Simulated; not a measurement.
# V2Rb2Br6, r2SCAN: a self-consistent calculation at fixed positions

Program: an electronic-structure code (development build), plane waves with its own PAW datasets. The cell is disordered. It was generated, and needn't be a real material.

## Input

Lengths are in Å, energies in eV and positions fractional. Keys for the starting density, mixing and convergence are left out.

```yaml
crystal:
  lattice:
    - [7.397574, 0.026986, -0.950703]
    - [-0.690436, 5.964888, 0.303398]
    - [-1.681886, -0.402195, 7.032114]
  atoms:
    - { symbol: V, position: [0.282262, 0.778998, 0.751721] }
    - { symbol: V, position: [0.023194, 0.420333, 0.906605] }
    - { symbol: Rb, position: [0.426406, 0.140495, 0.198956] }
    - { symbol: Rb, position: [0.802442, 0.689614, 0.397585] }
    - { symbol: Br, position: [0.036673, 0.235239, 0.335329] }
    - { symbol: Br, position: [0.660477, 0.087933, 0.724877] }
    - { symbol: Br, position: [0.657719, 0.602495, 0.898837] }
    - { symbol: Br, position: [0.208293, 0.653477, 0.299723] }
    - { symbol: Br, position: [0.290526, 0.269131, 0.71653] }
    - { symbol: Br, position: [0.956232, 0.936973, 0.028563] }
kpoints:
  mp_grid: { grid: [3, 3, 3], shift: [0.0, 0.0, 0.0] }
magnetization:
  spin_polarized: false
scf:
  occupations: { method: fermi_dirac }
  lower_state_search: "off"
hamiltonian:
  pseudopotentials: { kind: paw }
  xc: r2scan
basis:
  ecutwfc: 500
```

## Result

- Free energy: -29145.4225 eV per cell, -2914.5422 eV per atom (its zero depends on the PAW datasets)
- Energy extrapolated to zero smearing: -29145.2207 eV per cell
- Valence electrons: 86
- k-points at the start of the run: 14
- Spin: not polarised

Electrons near each atom are the smooth valence density's integral over a sphere (radii in Å: V 1.40, Rb 1.40, Br 1.40). The spheres may overlap, only waves up to 11 Å⁻¹ are summed, and the values aren't ionic charges.

| Atom | Electrons |
|---|---|
| V 1 | 11.47 |
| V 2 | 11.45 |
| Rb 3 | 7.46 |
| Rb 4 | 7.46 |
| Br 5 | 6.15 |
| Br 6 | 6.11 |
| Br 7 | 6.12 |
| Br 8 | 6.12 |
| Br 9 | 6.07 |
| Br 10 | 6.12 |

Long-wave Fourier components of the smooth valence density, as its integral over the cell times exp(-iG·r), in electrons:

| h k l | d, Å | Re | Im |
|---|---|---|---|
| 1 0 0 | 6.927 | 10.1 | -10.6 |
| 0 0 1 | 6.770 | 9.74 | 9.98 |
| 1 0 -1 | 6.025 | 1.19 | 5.10 |
| 0 1 0 | 5.970 | -3.86 | 2.73 |
| 1 -1 0 | 4.809 | -8.56 | 1.97 |
| 0 1 -1 | 4.528 | -0.15 | -0.35 |
| 0 1 1 | 4.429 | -6.34 | -6.12 |
| 1 -1 -1 | 4.426 | 4.32 | 12.5 |
| 1 1 0 | 4.281 | -9.83 | -1.51 |
| 1 0 1 | 4.160 | 10.1 | -3.58 |
| 1 1 -1 | 4.077 | -5.18 | -7.82 |
| 2 0 -1 | 3.652 | 8.95 | 7.46 |
| 1 0 -2 | 3.583 | 16.8 | 2.99 |
| 1 -1 1 | 3.556 | -8.80 | -8.72 |

This state isn't known to be the ground state.
